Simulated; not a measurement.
# Pt4La2, r2SCAN: a self-consistent calculation at fixed positions

Program: an electronic-structure code (development build), plane waves with its own PAW datasets. The cell is a known structure type with other elements put in, then strained and with its atoms displaced. It was generated, and needn't be a real material.

## Input

Lengths are in Å, energies in eV and positions fractional. Keys for the starting density, mixing and convergence are left out.

```yaml
crystal:
  lattice:
    - [-0.020092, 3.989884, 4.005998]
    - [3.982264, -0.0191, 4.005006]
    - [3.986544, 3.993172, -0.023379]
  atoms:
    - { symbol: Pt, position: [0.643655, 0.603551, 0.613747] }
    - { symbol: Pt, position: [0.073648, 0.624194, 0.63561] }
    - { symbol: Pt, position: [0.596086, 0.623336, 0.119762] }
    - { symbol: Pt, position: [0.612712, 0.126664, 0.644798] }
    - { symbol: La, position: [0.027192, 0.974159, 0.992101] }
    - { symbol: La, position: [0.228824, 0.250127, 0.271471] }
kpoints:
  mp_grid: { grid: [4, 4, 4], shift: [0.5, 0.0, 0.0] }
magnetization:
  spin_polarized: false
scf:
  occupations: { method: fermi_dirac, width: 0.0502 }
  lower_state_search: "off"
hamiltonian:
  pseudopotentials: { kind: paw }
  xc: r2scan
basis:
  ecutwfc: 500
```

## Result

- Free energy: -62682.7275 eV per cell, -10447.1212 eV per atom (its zero depends on the PAW datasets)
- Energy extrapolated to zero smearing: -62682.7178 eV per cell
- Valence electrons: 94
- k-points at the start of the run: 32
- Spin: not polarised

Electrons near each atom are the smooth valence density's integral over a sphere (radii in Å: Pt 1.40, La 1.40). The spheres may overlap, only waves up to 11 Å⁻¹ are summed, and the values aren't ionic charges.

| Atom | Electrons |
|---|---|
| Pt 1 | 17.03 |
| Pt 2 | 17.03 |
| Pt 3 | 16.98 |
| Pt 4 | 16.98 |
| La 5 | 8.21 |
| La 6 | 8.20 |

Long-wave Fourier components of the smooth valence density, as its integral over the cell times exp(-iG·r), in electrons:

| h k l | d, Å | Re | Im |
|---|---|---|---|
| 0 0 1 | 4.636 | -12.9 | 15.5 |
| 1 0 0 | 4.630 | -11.3 | 14.6 |
| 0 1 0 | 4.629 | -15.3 | 13.0 |
| 1 1 1 | 4.600 | -9.62 | -16.2 |
| 1 1 0 | 4.017 | -2.36 | -1.32 |
| 1 0 1 | 4.001 | -7.60 | -1.41 |
| 0 1 1 | 3.994 | 3.12 | 2.24 |
| 0 1 -1 | 2.843 | 6.97 | 1.32 |
| 1 0 -1 | 2.841 | 7.31 | -5.18 |
| 1 -1 0 | 2.832 | 6.84 | -5.60 |
| 2 1 1 | 2.827 | 7.78 | -1.09 |
| 1 2 1 | 2.824 | 6.48 | 4.20 |
| 1 1 2 | 2.821 | 6.98 | -4.33 |
| 1 1 -1 | 2.427 | 19.6 | -9.36 |

This state isn't known to be the ground state.
